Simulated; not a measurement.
# Se2CrCu, r2SCAN: a self-consistent calculation at fixed positions

Program: an electronic-structure code (development build), plane waves with its own PAW datasets. The cell is strained, with displaced atoms. It was generated, and needn't be a real material.

## Input

Lengths are in Å, energies in eV and positions fractional. Keys for the starting density, mixing and convergence are left out.

```yaml
crystal:
  lattice:
    - [3.651873, 0.01766, -0.00682]
    - [-1.810643, 3.178393, 0.009601]
    - [-1.832859, 1.066177, 6.44438]
  atoms:
    - { symbol: Se, position: [0.976752, 0.977443, 0.997389] }
    - { symbol: Se, position: [0.133152, 0.911831, 0.396998] }
    - { symbol: Cr, position: [0.743763, 0.29007, 0.22395] }
    - { symbol: Cu, position: [0.243414, 0.743037, 0.798997] }
kpoints:
  mp_grid: { grid: [6, 6, 3], shift: [0.0, 0.5, 0.5] }
magnetization:
  spin_polarized: false
scf:
  occupations: { method: fermi_dirac, width: 0.0544 }
  lower_state_search: "off"
hamiltonian:
  pseudopotentials: { kind: paw }
  xc: r2scan
basis:
  ecutwfc: 500
```

## Result

- Free energy: -20969.3059 eV per cell, -5242.3265 eV per atom (its zero depends on the PAW datasets)
- Energy extrapolated to zero smearing: -20969.2902 eV per cell
- Valence electrons: 65
- k-points at the start of the run: 54
- Spin: not polarised

Electrons near each atom are the smooth valence density's integral over a sphere (radii in Å: Se 1.40, Cr 1.40, Cu 1.40). The spheres may overlap, only waves up to 11 Å⁻¹ are summed, and the values aren't ionic charges.

| Atom | Electrons |
|---|---|
| Se 1 | 15.35 |
| Se 2 | 15.35 |
| Cr 3 | 13.57 |
| Cu 4 | 18.43 |

Long-wave Fourier components of the smooth valence density, as its integral over the cell times exp(-iG·r), in electrons:

| h k l | d, Å | Re | Im |
|---|---|---|---|
| 0 0 1 | 6.439 | 10.3 | -4.03 |
| 0 0 2 | 3.219 | -7.06 | 16.9 |
| 0 1 0 | 3.143 | 17.6 | 12.9 |
| 1 0 0 | 3.139 | 18.8 | -11.8 |
| 1 -1 -1 | 3.117 | 12.9 | 14.4 |
| 0 1 1 | 3.030 | -16.7 | -3.76 |
| 1 0 -1 | 3.023 | -13.2 | 8.47 |
| 1 -1 0 | 2.995 | -10.8 | -13.3 |
| 1 0 1 | 2.655 | 21.7 | 1.56 |
| 0 1 -1 | 2.655 | 20.7 | 3.45 |
| 1 -1 -2 | 2.648 | 20.8 | 2.95 |
| 0 1 2 | 2.463 | -1.06 | 7.67 |
| 1 0 -2 | 2.458 | -6.01 | -4.19 |
| 1 -1 1 | 2.438 | -5.04 | 1.19 |

This state isn't known to be the ground state.
